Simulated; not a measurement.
# NSc, PBE: a self-consistent calculation at fixed positions

Program: an electronic-structure code (development build), plane waves with its own PAW datasets. The system is an isolated atom, molecule or cluster in a periodic box.

## Input

Lengths are in Å, energies in eV and positions fractional. Keys for the starting density, mixing and convergence are left out.

```yaml
crystal:
  lattice:
    - [10.247175, 0.0, 0.0]
    - [0.0, 8.217836, 0.0]
    - [0.0, 0.0, 10.379124]
  atoms:
    - { symbol: "N", position: [0.148935, 0.073349, 0.089655] }
    - { symbol: Sc, position: [0.234305, 0.240788, 0.297966] }
kpoints:
  mp_grid: { grid: [1, 1, 1], shift: [0.0, 0.0, 0.0] }
magnetization:
  spin_polarized: false
scf:
  occupations: { method: fermi_dirac }
  lower_state_search: "off"
hamiltonian:
  pseudopotentials: { kind: paw }
  xc: pbe
basis:
  ecutwfc: 420
```

## Result

- Free energy: -2511.0819 eV per cell, -1255.5410 eV per atom (its zero depends on the PAW datasets)
- Energy extrapolated to zero smearing: -2510.8841 eV per cell
- Valence electrons: 16
- k-points at the start of the run: 1
- Spin: not polarised

Electrons near each atom are the smooth valence density's integral over a sphere (radii in Å: N 1.02, Sc 1.40). The spheres may overlap, only waves up to 11 Å⁻¹ are summed, and the values aren't ionic charges.

| Atom | Electrons |
|---|---|
| N 1 | 4.16 |
| Sc 2 | 9.18 |

Long-wave Fourier components of the smooth valence density, as its integral over the cell times exp(-iG·r), in electrons:

| h k l | d, Å | Re | Im |
|---|---|---|---|
| 0 0 1 | 10.379 | 1.52 | -12.3 |
| 1 0 0 | 10.247 | 4.08 | -14.0 |
| 0 1 0 | 8.218 | 5.16 | -11.8 |
| 1 0 1 | 7.292 | -8.82 | -3.15 |
| 1 0 -1 | 7.292 | 13.3 | 1.83 |
| 0 1 1 | 6.443 | -6.27 | -2.09 |
| 0 1 -1 | 6.443 | 13.4 | 3.72 |
| 1 1 0 | 6.411 | -8.13 | -6.24 |
| 1 -1 0 | 6.411 | 13.4 | -1.87 |
| 1 1 1 | 5.454 | -0.67 | 4.19 |
| 1 1 -1 | 5.454 | 6.96 | -11.2 |
| 1 -1 1 | 5.454 | 0.10 | -12.4 |
| 1 -1 -1 | 5.454 | 1.76 | 8.61 |
| 0 0 2 | 5.190 | -5.10 | 0.62 |

This state isn't known to be the ground state.
